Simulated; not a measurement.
# LiAl15N16, r2SCAN: a self-consistent calculation at fixed positions

Program: an electronic-structure code (development build), plane waves with its own PAW datasets. The cell is a crystal's, with a point defect. It was generated, and needn't be a real material.

## Input

Lengths are in Å, energies in eV and positions fractional. Keys for the starting density, mixing and convergence are left out.

```yaml
crystal:
  lattice:
    - [6.30318866, 0.0, 0.0]
    - [-3.15159433, 5.45872151, 0.0]
    - [0.0, 0.0, 10.17964969]
  atoms:
    - { symbol: Li, position: [0.166666667, 0.833333333, 0.0] }
    - { symbol: Al, position: [0.166666667, 0.833333333, 0.5] }
    - { symbol: Al, position: [0.166666667, 0.333333333, 0.0] }
    - { symbol: Al, position: [0.166666667, 0.333333333, 0.5] }
    - { symbol: Al, position: [0.666666667, 0.833333333, 0.0] }
    - { symbol: Al, position: [0.666666667, 0.833333333, 0.5] }
    - { symbol: Al, position: [0.666666667, 0.333333333, 0.0] }
    - { symbol: Al, position: [0.666666667, 0.333333333, 0.5] }
    - { symbol: Al, position: [0.333333333, 0.666666667, 0.25] }
    - { symbol: Al, position: [0.333333333, 0.666666667, 0.75] }
    - { symbol: Al, position: [0.333333333, 0.166666667, 0.25] }
    - { symbol: Al, position: [0.333333333, 0.166666667, 0.75] }
    - { symbol: Al, position: [0.833333333, 0.666666667, 0.25] }
    - { symbol: Al, position: [0.833333333, 0.666666667, 0.75] }
    - { symbol: Al, position: [0.833333333, 0.166666667, 0.25] }
    - { symbol: Al, position: [0.833333333, 0.166666667, 0.75] }
    - { symbol: "N", position: [0.166666667, 0.833333333, 0.1895], spin: 0.25 }
    - { symbol: "N", position: [0.166666667, 0.833333333, 0.6895] }
    - { symbol: "N", position: [0.166666667, 0.333333333, 0.1895] }
    - { symbol: "N", position: [0.166666667, 0.333333333, 0.6895] }
    - { symbol: "N", position: [0.666666667, 0.833333333, 0.1895] }
    - { symbol: "N", position: [0.666666667, 0.833333333, 0.6895] }
    - { symbol: "N", position: [0.666666667, 0.333333333, 0.1895] }
    - { symbol: "N", position: [0.666666667, 0.333333333, 0.6895] }
    - { symbol: "N", position: [0.333333333, 0.666666667, 0.4395] }
    - { symbol: "N", position: [0.333333333, 0.666666667, 0.9395], spin: 0.25 }
    - { symbol: "N", position: [0.333333333, 0.166666667, 0.4395] }
    - { symbol: "N", position: [0.333333333, 0.166666667, 0.9395], spin: 0.25 }
    - { symbol: "N", position: [0.833333333, 0.666666667, 0.4395] }
    - { symbol: "N", position: [0.833333333, 0.666666667, 0.9395], spin: 0.25 }
    - { symbol: "N", position: [0.833333333, 0.166666667, 0.4395] }
    - { symbol: "N", position: [0.833333333, 0.166666667, 0.9395] }
kpoints:
  mp_grid: { grid: [4, 4, 2], shift: [0.0, 0.0, 0.0] }
magnetization:
  spin_polarized: true
scf:
  occupations: { method: fermi_dirac, width: 0.0902 }
hamiltonian:
  pseudopotentials: { kind: paw }
  xc: r2scan
basis:
  ecutwfc: 500
total_charge: -1
```

## Result

- Free energy: -14506.8740 eV per cell, -453.3398 eV per atom (its zero depends on the PAW datasets)
- Energy extrapolated to zero smearing: -14506.8302 eV per cell
- Valence electrons: 129
- k-points at the start of the run: 8
- Spin: collinear
- Total spin moment of the cell: about 1.0 μB

Electrons near each atom are the smooth valence density's integral over a sphere (radii in Å: Li 1.40, Al 1.40, N 1.02). The spheres may overlap, only waves up to 11 Å⁻¹ are summed, and the values aren't ionic charges. The spin moments are the program's own, from other spheres that don't overlap.

| Atom | Electrons | Spin moment, μB |
|---|---|---|
| Li 1 | 4.12 | 0.02 |
| Al 2 | 3.22 | 0.00 |
| Al 3 | 3.21 | 0.00 |
| Al 4 | 3.23 | 0.00 |
| Al 5 | 3.21 | 0.00 |
| Al 6 | 3.23 | 0.00 |
| Al 7 | 3.21 | 0.00 |
| Al 8 | 3.23 | 0.00 |
| Al 9 | 3.23 | 0.00 |
| Al 10 | 3.22 | 0.00 |
| Al 11 | 3.23 | 0.00 |
| Al 12 | 3.22 | 0.00 |
| Al 13 | 3.23 | 0.00 |
| Al 14 | 3.22 | 0.00 |
| Al 15 | 3.22 | 0.00 |
| Al 16 | 3.22 | 0.00 |
| N 17 | 5.06 | 0.06 |
| N 18 | 5.17 | 0.00 |
| N 19 | 5.17 | 0.00 |
| N 20 | 5.17 | 0.00 |
| N 21 | 5.17 | 0.00 |
| N 22 | 5.17 | 0.00 |
| N 23 | 5.17 | 0.00 |
| N 24 | 5.17 | 0.00 |
| N 25 | 5.17 | 0.00 |
| N 26 | 5.02 | 0.23 |
| N 27 | 5.17 | 0.00 |
| N 28 | 5.02 | 0.23 |
| N 29 | 5.17 | 0.00 |
| N 30 | 5.02 | 0.23 |
| N 31 | 5.17 | 0.00 |
| N 32 | 5.17 | 0.00 |

Long-wave Fourier components of the smooth valence density, as its integral over the cell times exp(-iG·r), in electrons:

| h k l | d, Å | Re | Im |
|---|---|---|---|
| 0 0 1 | 10.180 | 0.41 | -0.04 |
| 1 0 0 | 5.459 | 0.41 | -0.77 |
| 1 -1 0 | 5.459 | -0.41 | -0.77 |
| 0 1 0 | 5.459 | 0.41 | 0.77 |
| 0 0 2 | 5.090 | 0.83 | 0.00 |
| 1 0 1 | 4.811 | 0.40 | -0.87 |
| 1 0 -1 | 4.811 | 0.52 | -0.77 |
| 0 1 1 | 4.811 | 0.52 | 0.77 |
| 0 1 -1 | 4.811 | 0.40 | 0.87 |
| 1 -1 1 | 4.811 | -0.52 | -0.77 |
| 1 -1 -1 | 4.811 | -0.40 | -0.87 |
| 1 0 2 | 3.723 | 0.55 | -1.05 |
| 1 0 -2 | 3.723 | 0.61 | -0.98 |
| 0 1 2 | 3.723 | 0.61 | 0.98 |

This state isn't known to be the ground state.
